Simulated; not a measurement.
# Ag3As3Ca3, r2SCAN: a self-consistent calculation at fixed positions

Program: an electronic-structure code (development build), plane waves with its own PAW datasets. The cell is a crystal's, with a point defect. It was generated, and needn't be a real material.

## Input

Lengths are in Å, energies in eV and positions fractional. Keys for the starting density, mixing and convergence are left out.

```yaml
crystal:
  lattice:
    - [7.060646, -0.053083, 0.052613]
    - [-3.576295, 6.320014, 0.138894]
    - [0.031185, 0.113066, 4.065613]
  atoms:
    - { symbol: Ag, position: [0.266171, 0.027603, 0.114465] }
    - { symbol: As, position: [0.805164, 0.80851, 0.056073] }
    - { symbol: Ag, position: [0.979188, 0.235841, 0.875648] }
    - { symbol: Ca, position: [0.612597, 0.958828, 0.467004] }
    - { symbol: Ca, position: [0.382608, 0.397244, 0.533942] }
    - { symbol: Ca, position: [0.981454, 0.562459, 0.430654] }
    - { symbol: As, position: [0.344123, 0.643515, 0.051475] }
    - { symbol: As, position: [0.686747, 0.351064, 0.964797] }
    - { symbol: Ag, position: [0.043769, 0.058777, 0.474192] }
kpoints:
  mp_grid: { grid: [3, 3, 5], shift: [0.5, 0.0, 0.5] }
magnetization:
  spin_polarized: false
scf:
  occupations: { method: cold, width: 0.0187 }
  lower_state_search: "off"
hamiltonian:
  pseudopotentials: { kind: paw }
  xc: r2scan
basis:
  ecutwfc: 500
```

## Result

- Free energy: -42872.2645 eV per cell, -4763.5849 eV per atom (its zero depends on the PAW datasets)
- Energy extrapolated to zero smearing: -42872.2645 eV per cell
- Valence electrons: 132
- k-points at the start of the run: 23
- Spin: not polarised

Electrons near each atom are the smooth valence density's integral over a sphere (radii in Å: Ag 1.40, As 1.40, Ca 1.40). The spheres may overlap, only waves up to 11 Å⁻¹ are summed, and the values aren't ionic charges.

| Atom | Electrons |
|---|---|
| Ag 1 | 18.36 |
| As 2 | 14.13 |
| Ag 3 | 18.44 |
| Ca 4 | 8.59 |
| Ca 5 | 8.71 |
| Ca 6 | 8.59 |
| As 7 | 14.23 |
| As 8 | 14.21 |
| Ag 9 | 18.80 |

Long-wave Fourier components of the smooth valence density, as the integral over the cell of the density times exp(-iG·r), in electrons:

| h k l | d, Å | Re | Im |
|---|---|---|---|
| 0 1 0 | 6.286 | 16.4 | -13.6 |
| 1 -1 0 | 6.196 | 16.2 | 6.79 |
| 1 0 0 | 6.115 | 19.2 | -4.72 |
| 0 0 1 | 4.061 | 21.3 | -9.96 |
| 1 -2 0 | 3.628 | 24.6 | -5.46 |
| 1 1 0 | 3.579 | 13.5 | -19.5 |
| 2 -1 0 | 3.530 | 12.7 | 2.79 |
| 0 1 1 | 3.498 | 11.3 | -8.25 |
| 1 0 1 | 3.447 | -18.0 | 10.5 |
| 1 -1 -1 | 3.417 | 4.09 | -0.92 |
| 1 -1 1 | 3.377 | -22.6 | -6.55 |
| 0 1 -1 | 3.330 | -23.8 | 13.0 |
| 1 0 -1 | 3.322 | 3.06 | -0.50 |
| 0 2 0 | 3.143 | 6.60 | -4.33 |

This state isn't known to be the ground state.
